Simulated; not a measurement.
# Fe2S4, PBE: a self-consistent calculation at fixed positions

Program: an electronic-structure code (development build), plane waves with its own PAW datasets. The cell is strained, with displaced atoms. It was generated, and needn't be a real material.

## Input

Lengths are in Å, energies in eV and positions fractional. Keys for the starting density, mixing and convergence are left out.

```yaml
crystal:
  lattice:
    - [4.369647, 0.040347, -0.114109]
    - [0.049243, 5.361194, -0.051884]
    - [-0.086941, -0.032389, 3.334371]
  atoms:
    - { symbol: Fe, position: [0.006542, 0.028772, 0.995118] }
    - { symbol: Fe, position: [0.488034, 0.511726, 0.521942] }
    - { symbol: S, position: [0.190404, 0.403331, 0.933187] }
    - { symbol: S, position: [0.823256, 0.651063, 0.981963] }
    - { symbol: S, position: [0.734834, 0.109527, 0.479467] }
    - { symbol: S, position: [0.335147, 0.902986, 0.487792] }
kpoints:
  mp_grid: { grid: [4, 4, 5], shift: [0.5, 0.5, 0.5] }
magnetization:
  spin_polarized: false
scf:
  occupations: { method: methfessel_paxton, width: 0.0438 }
  lower_state_search: "off"
hamiltonian:
  pseudopotentials: { kind: paw }
  xc: pbe
basis:
  ecutwfc: 420
```

## Result

- Free energy: -12571.0274 eV per cell, -2095.1712 eV per atom (its zero depends on the PAW datasets)
- Energy extrapolated to zero smearing: -12571.0274 eV per cell
- Valence electrons: 56
- k-points at the start of the run: 40
- Spin: not polarised

Electrons near each atom are the smooth valence density's integral over a sphere (radii in Å: Fe 1.40, S 1.32). The spheres may overlap, only waves up to 11 Å⁻¹ are summed, and the values aren't ionic charges.

| Atom | Electrons |
|---|---|
| Fe 1 | 16.97 |
| Fe 2 | 16.55 |
| S 3 | 5.87 |
| S 4 | 5.72 |
| S 5 | 5.89 |
| S 6 | 5.73 |

Long-wave Fourier components of the smooth valence density, as its integral over the cell times exp(-iG·r), in electrons:

| h k l | d, Å | Re | Im |
|---|---|---|---|
| 0 1 0 | 5.360 | 0.64 | -0.70 |
| 1 0 0 | 4.365 | 0.84 | -1.19 |
| 1 1 0 | 3.414 | 20.7 | -1.96 |
| 1 -1 0 | 3.356 | 21.4 | 4.69 |
| 0 0 1 | 3.330 | -0.10 | 3.00 |
| 0 1 -1 | 2.853 | 15.0 | 0.49 |
| 0 1 1 | 2.805 | 15.4 | -4.50 |
| 1 0 -1 | 2.717 | 23.6 | 0.90 |
| 0 2 0 | 2.680 | 21.8 | -5.51 |
| 1 0 1 | 2.584 | 24.1 | -0.49 |
| 1 1 -1 | 2.449 | -3.80 | -2.22 |
| 1 -1 -1 | 2.398 | 4.34 | -2.69 |
| 1 -1 1 | 2.331 | 2.80 | 1.61 |
| 1 1 1 | 2.324 | -3.66 | -0.48 |

This state isn't known to be the ground state.
